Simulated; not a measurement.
# Mo2B2, a composed functional: a self-consistent calculation at fixed positions

Program: an electronic-structure code (development build), plane waves with its own PAW datasets. The cell is a known structure type with other elements put in, at an estimated volume. It was generated, and needn't be a real material.

## Input

Lengths are in Å, energies in eV and positions fractional. Keys for the starting density, mixing and convergence are left out.

```yaml
crystal:
  lattice:
    - [3.22863, 0.0, 0.0]
    - [1.614315, -4.271825, 0.0]
    - [0.0, 0.0, -3.111351]
  atoms:
    - { symbol: Mo, position: [0.146, 0.708, 0.75], spin: 2.0 }
    - { symbol: Mo, position: [0.854, 0.292, 0.25], spin: 2.0 }
    - { symbol: B, position: [0.44, 0.12, 0.75], spin: 0.0 }
    - { symbol: B, position: [0.56, 0.88, 0.25], spin: 0.0 }
kpoints:
  mp_grid: { grid: [4, 3, 4], shift: [0, 0, 0] }
magnetization:
  spin_polarized: true
scf:
  occupations: { method: fermi_dirac }
hamiltonian:
  pseudopotentials: { kind: paw }
  xc:
    exchange: pbe
    correlation: pbe
    exx: { coeff: 0.407, omega: 0.322 }
basis:
  ecutwfc: 420
```

## Result

The hybrid ran on the mesh above. Its free energy and density were then corrected to a 6×4×6 mesh, by adding the change that a PBE run showed between the two meshes.

- Free energy: -10232.6630 eV per cell, -2558.1657 eV per atom (its zero depends on the PAW datasets)
- Valence electrons: 34
- k-points at the start of the run: 21
- Spin: collinear, with every site's spin moment under 0.01 μB

Electrons near each atom are the smooth valence density's integral over a sphere (radii in Å: Mo 1.40, B 1.15). The spheres may overlap, only waves up to 11 Å⁻¹ are summed, and the values aren't ionic charges.

| Atom | Electrons |
|---|---|
| Mo 1 | 12.90 |
| Mo 2 | 12.90 |
| B 3 | 3.20 |
| B 4 | 3.20 |

Long-wave Fourier components of the smooth valence density, as its integral over the cell times exp(-iG·r), in electrons:

| h k l | d, Å | Re | Im |
|---|---|---|---|
| 0 1 0 | 4.272 | -2.38 | 0.00 |
| 1 0 0 | 3.020 | 6.84 | 0.00 |
| 1 1 0 | 3.020 | 6.83 | 0.00 |
| 0 1 1 | 2.515 | -10.6 | 0.00 |
| 0 1 -1 | 2.515 | 10.6 | 0.00 |
| 1 0 1 | 2.167 | 8.28 | 0.00 |
| 1 0 -1 | 2.167 | -8.28 | 0.00 |
| 1 1 1 | 2.167 | -8.28 | 0.00 |
| 1 1 -1 | 2.167 | 8.28 | 0.00 |
| 0 2 0 | 2.136 | -8.21 | 0.00 |
| 1 2 0 | 2.136 | -9.39 | 0.00 |
| 1 -1 0 | 2.136 | -9.37 | 0.00 |
| 0 2 1 | 1.761 | 3.74 | 0.00 |
| 0 2 -1 | 1.761 | -3.74 | 0.00 |

This state isn't known to be the ground state.
